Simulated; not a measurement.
# Cd2O2Cl2H2, HSE06: a self-consistent calculation at fixed positions

Program: an electronic-structure code (development build), plane waves with its own PAW datasets. The cell is strained, with displaced atoms. It was generated, and needn't be a real material.

## Input

Lengths are in Å, energies in eV and positions fractional. Keys for the starting density, mixing and convergence are left out.

```yaml
crystal:
  lattice:
    - [3.608842, 0.000999, -0.00614]
    - [-1.803556, 3.124945, -0.000502]
    - [-0.017141, -0.011514, 10.046942]
  atoms:
    - { symbol: Cd, position: [0.325648, 0.708292, 0.007477] }
    - { symbol: Cd, position: [0.645051, 0.337735, 0.514212] }
    - { symbol: O, position: [0.977845, 0.031759, 0.090021] }
    - { symbol: O, position: [0.008576, 0.028321, 0.590917] }
    - { symbol: Cl, position: [0.305658, 0.654145, 0.352601] }
    - { symbol: Cl, position: [0.6947, 0.343345, 0.842213] }
    - { symbol: H, position: [0.009168, 0.034218, 0.176878] }
    - { symbol: H, position: [0.014724, 0.019671, 0.665179] }
kpoints:
  mp_grid: { grid: [4, 4, 1], shift: [0, 0, 0] }
magnetization:
  spin_polarized: false
scf:
  occupations: { method: fermi_dirac }
hamiltonian:
  pseudopotentials: { kind: paw }
  xc: hse06
basis:
  ecutwfc: 420
```

## Result

The hybrid ran on the mesh above. Its free energy and density were then corrected to a 6×6×2 mesh, by adding the change that a PBE run showed between the two meshes.

- Free energy: -19844.4983 eV per cell, -2480.5623 eV per atom (its zero depends on the PAW datasets)
- Valence electrons: 68
- k-points at the start of the run: 10
- Spin: not polarised

Electrons near each atom are the smooth valence density's integral over a sphere (radii in Å: Cd 1.40, O 0.95, Cl 1.28, H 0.66). The spheres may overlap, only waves up to 11 Å⁻¹ are summed, and the values aren't ionic charges.

| Atom | Electrons |
|---|---|
| Cd 1 | 18.69 |
| Cd 2 | 18.73 |
| O 3 | 5.97 |
| O 4 | 6.12 |
| Cl 5 | 6.29 |
| Cl 6 | 6.29 |
| H 7 | 1.32 |
| H 8 | 1.85 |

Long-wave Fourier components of the smooth valence density, as its integral over the cell times exp(-iG·r), in electrons:

| h k l | d, Å | Re | Im |
|---|---|---|---|
| 0 0 1 | 10.047 | -0.35 | 1.05 |
| 0 0 2 | 5.023 | 33.6 | -5.42 |
| 0 0 3 | 3.349 | 0.25 | 1.16 |
| 1 0 0 | 3.126 | -6.95 | -1.04 |
| 0 1 0 | 3.125 | -4.76 | -0.40 |
| 1 -1 0 | 3.125 | -9.37 | -1.35 |
| 1 0 -1 | 2.988 | 8.46 | -17.5 |
| 0 1 -1 | 2.986 | -2.70 | 21.3 |
| 1 -1 -1 | 2.985 | -12.1 | 19.0 |
| 0 1 1 | 2.982 | 9.88 | 20.4 |
| 1 -1 1 | 2.982 | 1.35 | 19.1 |
| 1 0 1 | 2.982 | -4.35 | -18.3 |
| 1 0 -2 | 2.659 | -10.5 | 6.90 |
| 0 1 -2 | 2.656 | -3.09 | 11.1 |

This state isn't known to be the ground state.
